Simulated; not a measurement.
# K2In2Te4, PBE: a self-consistent calculation at fixed positions

Program: an electronic-structure code (development build), plane waves with its own PAW datasets. The cell is strained, with displaced atoms. It was generated, and needn't be a real material.

## Input

Lengths are in Å, energies in eV and positions fractional. Keys for the starting density, mixing and convergence are left out.

```yaml
crystal:
  lattice:
    - [-4.118937, 4.444093, 3.767263]
    - [4.109627, -4.351871, 3.647873]
    - [4.047251, 4.280185, -3.658821]
  atoms:
    - { symbol: K, position: [0.240631, 0.246374, 0.018209] }
    - { symbol: K, position: [0.737151, 0.743838, 0.002807] }
    - { symbol: In, position: [0.750685, 0.277637, 0.494843] }
    - { symbol: In, position: [0.225146, 0.728021, 0.482778] }
    - { symbol: Te, position: [0.162468, 0.326023, 0.500554] }
    - { symbol: Te, position: [0.316963, 0.836722, 0.158868] }
    - { symbol: Te, position: [0.817263, 0.670822, 0.496314] }
    - { symbol: Te, position: [0.688597, 0.157698, 0.864592] }
kpoints:
  mp_grid: { grid: [3, 4, 3], shift: [0.0, 0.0, 0.5] }
magnetization:
  spin_polarized: false
scf:
  occupations: { method: fermi_dirac }
  lower_state_search: "off"
hamiltonian:
  pseudopotentials: { kind: paw }
  xc: pbe
basis:
  ecutwfc: 420
```

## Result

- Free energy: -42195.9604 eV per cell, -5274.4951 eV per atom (its zero depends on the PAW datasets)
- Energy extrapolated to zero smearing: -42195.9599 eV per cell
- Valence electrons: 108
- k-points at the start of the run: 19
- Spin: not polarised

Electrons near each atom are the smooth valence density's integral over a sphere (radii in Å: K 1.40, In 1.40, Te 1.40). The spheres may overlap, only waves up to 11 Å⁻¹ are summed, and the values aren't ionic charges.

| Atom | Electrons |
|---|---|
| K 1 | 7.84 |
| K 2 | 7.84 |
| In 3 | 11.50 |
| In 4 | 11.49 |
| Te 5 | 14.20 |
| Te 6 | 14.17 |
| Te 7 | 14.23 |
| Te 8 | 14.10 |

Long-wave Fourier components of the smooth valence density, as the integral over the cell of the density times exp(-iG·r), in electrons:

| h k l | d, Å | Re | Im |
|---|---|---|---|
| 1 -1 0 | 6.008 | -18.7 | 0.34 |
| 0 0 1 | 5.907 | -18.0 | -3.96 |
| 1 0 0 | 5.719 | 3.57 | 1.14 |
| 0 1 -1 | 5.580 | 5.90 | -1.06 |
| 1 0 -1 | 5.492 | 0.17 | 0.17 |
| 0 1 0 | 5.480 | -1.65 | 0.15 |
| 1 -1 1 | 4.361 | 0.71 | 3.76 |
| 1 -1 -1 | 4.078 | 7.19 | 0.77 |
| 1 1 -1 | 3.707 | 15.5 | 1.31 |
| 2 -1 0 | 3.466 | 25.8 | 2.17 |
| 1 0 1 | 3.424 | -32.4 | 0.87 |
| 1 -2 1 | 3.401 | 22.3 | -0.02 |
| 0 1 -2 | 3.367 | -29.2 | -2.82 |
| 2 -1 -1 | 3.341 | -33.4 | -2.44 |

This state isn't known to be the ground state.
